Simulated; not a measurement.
# LuAu, PBE: a self-consistent calculation at fixed positions

Program: an electronic-structure code (development build), plane waves with its own PAW datasets. The cell is a known structure type with other elements put in, at an estimated volume. It was generated, and needn't be a real material.

## Input

Lengths are in Å, energies in eV and positions fractional. Keys for the starting density, mixing and convergence are left out.

```yaml
crystal:
  lattice:
    - [3.852541, 0.0, 0.0]
    - [0.0, 3.852541, 0.0]
    - [0.0, 0.0, 3.852541]
  atoms:
    - { symbol: Lu, position: [0.0, 0.0, 0.0] }
    - { symbol: Au, position: [0.5, 0.5, 0.5] }
kpoints:
  mp_grid: { grid: [5, 5, 5], shift: [0.5, 0.5, 0.5] }
magnetization:
  spin_polarized: false
scf:
  occupations: { method: cold, width: 0.2308 }
  lower_state_search: "off"
hamiltonian:
  pseudopotentials: { kind: paw }
  xc: pbe
basis:
  ecutwfc: 420
```

## Result

- Free energy: -27882.7635 eV per cell, -13941.3817 eV per atom (its zero depends on the PAW datasets)
- Energy extrapolated to zero smearing: -27882.7679 eV per cell
- Valence electrons: 44
- k-points at the start of the run: 10
- Spin: not polarised

Electrons near each atom are the smooth valence density's integral over a sphere (radii in Å: Lu 1.40, Au 1.40). The spheres may overlap, only waves up to 11 Å⁻¹ are summed, and the values aren't ionic charges.

| Atom | Electrons |
|---|---|
| Lu 1 | 22.58 |
| Au 2 | 17.70 |

Long-wave Fourier components of the smooth valence density, as its integral over the cell times exp(-iG·r), in electrons:

| h k l | d, Å | Re | Im |
|---|---|---|---|
| 0 0 1 | 3.853 | 5.22 | 0.00 |
| 0 1 0 | 3.853 | 5.22 | 0.00 |
| 1 0 0 | 3.853 | 5.22 | 0.00 |
| 0 1 1 | 2.724 | 26.7 | 0.00 |
| 0 1 -1 | 2.724 | 26.7 | 0.00 |
| 1 0 1 | 2.724 | 26.7 | 0.00 |
| 1 0 -1 | 2.724 | 26.7 | 0.00 |
| 1 1 0 | 2.724 | 26.7 | 0.00 |
| 1 -1 0 | 2.724 | 26.7 | 0.00 |
| 1 1 1 | 2.224 | 5.71 | 0.00 |
| 1 1 -1 | 2.224 | 5.71 | 0.00 |
| 1 -1 1 | 2.224 | 5.71 | 0.00 |
| 1 -1 -1 | 2.224 | 5.71 | 0.00 |
| 0 0 2 | 1.926 | 18.7 | 0.00 |

This state isn't known to be the ground state.
